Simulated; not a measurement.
# Sb2Ca4, r2SCAN0: a self-consistent calculation at fixed positions

Program: an electronic-structure code (development build), plane waves with its own PAW datasets. The cell matches entry 2106328 of the Crystallography Open Database, at 1.033 times its volume per atom.

## Input

Lengths are in Å, energies in eV and positions fractional. Keys for the starting density, mixing and convergence are left out.

```yaml
crystal:
  lattice:
    - [0.0, 4.740585, 0.0]
    - [4.740585, 0.0, 0.0]
    - [2.370293, 2.370293, -8.283389]
  atoms:
    - { symbol: Sb, position: [0.1322, 0.1322, 0.7356] }
    - { symbol: Ca, position: [0.658, 0.658, 0.684] }
    - { symbol: Ca, position: [0.3238, 0.3238, 0.3524] }
    - { symbol: Ca, position: [0.5, 0.0, 0.0] }
    - { symbol: Ca, position: [0.0, 0.5, 0.0] }
    - { symbol: Sb, position: [0.8549, 0.8549, 0.2902] }
kpoints:
  mp_grid: { grid: [3, 3, 1], shift: [0, 0, 0] }
magnetization:
  spin_polarized: false
scf:
  occupations: { method: gaussian, width: 0.0125 }
hamiltonian:
  pseudopotentials: { kind: paw }
  xc: r2scan0
basis:
  ecutwfc: 500
```

## Result

The hybrid ran on the mesh above. Its free energy and density were then corrected to a 4×4×2 mesh, by adding the change that an r2SCAN run showed between the two meshes.

- Free energy: -20290.5770 eV per cell, -3381.7628 eV per atom (its zero depends on the PAW datasets)
- Valence electrons: 70
- k-points at the start of the run: 4
- Spin: not polarised

Electrons near each atom are the smooth valence density's integral over a sphere (radii in Å: Sb 1.40, Ca 1.40). The spheres may overlap, only waves up to 11 Å⁻¹ are summed, and the values aren't ionic charges.

| Atom | Electrons |
|---|---|
| Sb 1 | 13.28 |
| Ca 2 | 8.33 |
| Ca 3 | 8.30 |
| Ca 4 | 8.43 |
| Ca 5 | 8.43 |
| Sb 6 | 13.22 |

Long-wave Fourier components of the smooth valence density, as the integral over the cell of the density times exp(-iG·r), in electrons:

| h k l | d, Å | Re | Im |
|---|---|---|---|
| 0 0 1 | 8.283 | 4.33 | 1.40 |
| 0 1 0 | 4.558 | 7.76 | 0.21 |
| 1 0 0 | 4.558 | 7.76 | 0.21 |
| 0 1 1 | 4.558 | 7.76 | -0.21 |
| 1 0 1 | 4.558 | 7.76 | -0.21 |
| 0 0 2 | 4.142 | -13.5 | 5.01 |
| 0 1 -1 | 3.597 | -5.32 | 0.02 |
| 1 0 -1 | 3.597 | -5.32 | 0.02 |
| 0 1 2 | 3.597 | -5.32 | -0.02 |
| 1 0 2 | 3.597 | -5.32 | -0.02 |
| 1 -1 0 | 3.352 | 19.7 | 0.00 |
| 1 1 1 | 3.352 | 19.7 | 0.00 |
| 1 1 0 | 3.107 | -20.1 | -0.95 |
| 1 1 2 | 3.107 | -20.1 | 0.95 |

This state isn't known to be the ground state.
